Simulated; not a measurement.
# Ba4O12Fe4, PBE +U: a self-consistent calculation at fixed positions

Program: an electronic-structure code (development build), plane waves with its own PAW datasets. The cell is a known structure type with other elements put in, at an estimated volume. It was generated, and needn't be a real material.

## Input

Lengths are in Å, energies in eV and positions fractional. Keys for the starting density, mixing and convergence are left out.

```yaml
crystal:
  lattice:
    - [2.83884975, 4.91703313, 0.0]
    - [8.51654925, -4.91703313, 0.0]
    - [0.0, 0.0, 4.84787461]
  atoms:
    - { symbol: Ba, position: [0.0, 0.3333, 0.25] }
    - { symbol: Ba, position: [0.5, 0.8333, 0.25] }
    - { symbol: Ba, position: [0.49995, 0.16665, 0.75] }
    - { symbol: Ba, position: [0.99995, 0.66665, 0.75] }
    - { symbol: O, position: [0.0, 0.15, 0.725] }
    - { symbol: O, position: [0.5, 0.65, 0.725] }
    - { symbol: O, position: [0.225, 0.075, 0.225] }
    - { symbol: O, position: [0.725, 0.575, 0.225] }
    - { symbol: O, position: [0.225, 0.925, 0.725] }
    - { symbol: O, position: [0.725, 0.425, 0.725] }
    - { symbol: O, position: [0.0, 0.85, 0.225] }
    - { symbol: O, position: [0.5, 0.35, 0.225] }
    - { symbol: O, position: [0.275, 0.425, 0.725] }
    - { symbol: O, position: [0.775, 0.925, 0.725] }
    - { symbol: O, position: [0.275, 0.575, 0.225] }
    - { symbol: O, position: [0.775, 0.075, 0.225] }
    - { symbol: Fe, position: [0.0, 0.0, 0.0275], spin: 4.0 }
    - { symbol: Fe, position: [0.5, 0.5, 0.0275], spin: -4.0 }
    - { symbol: Fe, position: [0.0, 0.0, 0.5275], spin: 4.0 }
    - { symbol: Fe, position: [0.5, 0.5, 0.5275], spin: -4.0 }
kpoints:
  mp_grid: { grid: [3, 2, 4], shift: [0.0, 0.0, 0.0] }
magnetization:
  spin_polarized: true
scf:
  occupations: { method: fermi_dirac }
hamiltonian:
  pseudopotentials: { kind: paw }
  xc: pbe
  hubbard:
    projectors: all-electron-ortho-atomic
    sites: [{ species: Fe, l: d, u_eff: 6.95 }]
basis:
  ecutwfc: 420
```

## Result

- Free energy: -48518.9168 eV per cell, -2425.9458 eV per atom (its zero depends on the PAW datasets)
- Energy extrapolated to zero smearing: -48518.9163 eV per cell
- Valence electrons: 176
- k-points at the start of the run: 14
- Spin: collinear
- Total spin moment of the cell: about 0.0 μB

Electrons near each atom are the smooth valence density's integral over a sphere (radii in Å: Ba 1.40, O 0.95, Fe 1.40). The spheres may overlap, only waves up to 11 Å⁻¹ are summed, and the values aren't ionic charges. The spin moments are the program's own, from other spheres that don't overlap.

| Atom | Electrons | Spin moment, μB |
|---|---|---|
| Ba 1 | 7.36 | 0.00 |
| Ba 2 | 7.36 | 0.00 |
| Ba 3 | 7.36 | 0.00 |
| Ba 4 | 7.36 | 0.00 |
| O 5 | 5.69 | -0.12 |
| O 6 | 5.69 | 0.12 |
| O 7 | 5.69 | -0.10 |
| O 8 | 5.70 | 0.14 |
| O 9 | 5.70 | -0.14 |
| O 10 | 5.69 | 0.10 |
| O 11 | 5.69 | -0.12 |
| O 12 | 5.69 | 0.12 |
| O 13 | 5.70 | 0.14 |
| O 14 | 5.69 | -0.10 |
| O 15 | 5.69 | 0.10 |
| O 16 | 5.70 | -0.14 |
| Fe 17 | 17.47 | 2.07 |
| Fe 18 | 17.47 | -2.07 |
| Fe 19 | 17.47 | 2.07 |
| Fe 20 | 17.47 | -2.07 |

Long-wave Fourier components of the smooth valence density, as the integral over the cell of the density times exp(-iG·r), in electrons:

| h k l | d, Å | Re | Im |
|---|---|---|---|
| 1 -1 0 | 4.917 | 60.9 | 0.00 |
| 0 2 0 | 4.917 | 60.9 | 0.00 |
| 1 1 0 | 4.917 | 60.9 | 0.00 |
| 1 -2 0 | 3.717 | -0.14 | 0.00 |
| 1 2 0 | 3.717 | 0.14 | 0.00 |
| 1 0 1 | 3.687 | 0.09 | -0.02 |
| 1 0 -1 | 3.687 | -0.09 | -0.02 |
| 1 -1 1 | 3.452 | 2.15 | -2.10 |
| 1 -1 -1 | 3.452 | -2.15 | -2.10 |
| 0 2 1 | 3.452 | 2.23 | -2.11 |
| 0 2 -1 | 3.452 | -2.23 | -2.12 |
| 1 1 1 | 3.452 | -2.15 | 2.10 |
| 1 1 -1 | 3.452 | 2.15 | 2.11 |
| 1 -2 1 | 2.950 | 0.06 | -0.02 |

This state isn't known to be the ground state.
